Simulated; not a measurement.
# Nb4B8Co4, PBE: a self-consistent calculation at fixed positions

Program: an electronic-structure code (development build), plane waves with its own PAW datasets. The cell is strained, with displaced atoms. It was generated, and needn't be a real material.

## Input

Lengths are in Å, energies in eV and positions fractional. Keys for the starting density, mixing and convergence are left out.

```yaml
crystal:
  lattice:
    - [6.166052, -0.015749, 0.001943]
    - [-0.00813, 3.196468, -0.022348]
    - [0.002635, -0.05871, 8.403979]
  atoms:
    - { symbol: Nb, position: [0.136394, 0.250488, 0.119296] }
    - { symbol: Nb, position: [0.363965, 0.780364, 0.633717] }
    - { symbol: Nb, position: [0.624812, 0.278737, 0.378484] }
    - { symbol: Nb, position: [0.872451, 0.739511, 0.872866] }
    - { symbol: B, position: [0.166335, 0.256667, 0.805225] }
    - { symbol: B, position: [0.32636, 0.732446, 0.305799] }
    - { symbol: B, position: [0.663111, 0.234751, 0.690895] }
    - { symbol: B, position: [0.840835, 0.744049, 0.192362] }
    - { symbol: B, position: [0.260926, 0.261515, 0.414975] }
    - { symbol: B, position: [0.26472, 0.751421, 0.892818] }
    - { symbol: B, position: [0.748492, 0.277037, 0.097182] }
    - { symbol: B, position: [0.757157, 0.758201, 0.593546] }
    - { symbol: Co, position: [0.99194, 0.272352, 0.625351] }
    - { symbol: Co, position: [0.492206, 0.747639, 0.121699] }
    - { symbol: Co, position: [0.47957, 0.232935, 0.879305] }
    - { symbol: Co, position: [0.99361, 0.714218, 0.374714] }
kpoints:
  mp_grid: { grid: [3, 6, 2], shift: [0.0, 0.5, 0.0] }
magnetization:
  spin_polarized: false
scf:
  occupations: { method: fermi_dirac }
  lower_state_search: "off"
hamiltonian:
  pseudopotentials: { kind: paw }
  xc: pbe
basis:
  ecutwfc: 420
```

## Result

- Free energy: -39968.3447 eV per cell, -2498.0215 eV per atom (its zero depends on the PAW datasets)
- Energy extrapolated to zero smearing: -39968.1680 eV per cell
- Valence electrons: 144
- k-points at the start of the run: 18
- Spin: not polarised

Electrons near each atom are the smooth valence density's integral over a sphere (radii in Å: Nb 1.40, B 1.15, Co 1.39). The spheres may overlap, only waves up to 11 Å⁻¹ are summed, and the values aren't ionic charges.

| Atom | Electrons |
|---|---|
| Nb 1 | 11.42 |
| Nb 2 | 11.53 |
| Nb 3 | 11.46 |
| Nb 4 | 11.41 |
| B 5 | 3.39 |
| B 6 | 3.28 |
| B 7 | 3.19 |
| B 8 | 3.33 |
| B 9 | 3.04 |
| B 10 | 3.21 |
| B 11 | 3.01 |
| B 12 | 3.06 |
| Co 13 | 17.44 |
| Co 14 | 17.33 |
| Co 15 | 17.51 |
| Co 16 | 17.35 |

Long-wave Fourier components of the smooth valence density, as its integral over the cell times exp(-iG·r), in electrons:

| h k l | d, Å | Re | Im |
|---|---|---|---|
| 0 0 1 | 8.403 | 0.78 | 1.23 |
| 1 0 0 | 6.166 | -0.20 | -2.43 |
| 1 0 1 | 4.973 | -21.2 | -2.86 |
| 1 0 -1 | 4.970 | -23.6 | -3.87 |
| 0 0 2 | 4.202 | -2.26 | -0.06 |
| 1 0 2 | 3.473 | -12.7 | 0.10 |
| 1 0 -2 | 3.471 | 10.7 | 0.66 |
| 0 1 0 | 3.196 | -4.42 | -0.12 |
| 2 0 0 | 3.083 | 40.1 | 7.47 |
| 0 1 -1 | 3.001 | -14.5 | -3.54 |
| 0 1 1 | 2.974 | 21.7 | 4.15 |
| 2 0 1 | 2.895 | -15.4 | 1.22 |
| 2 0 -1 | 2.894 | 15.6 | 2.40 |
| 1 -1 0 | 2.844 | -4.89 | -2.62 |

This state isn't known to be the ground state.
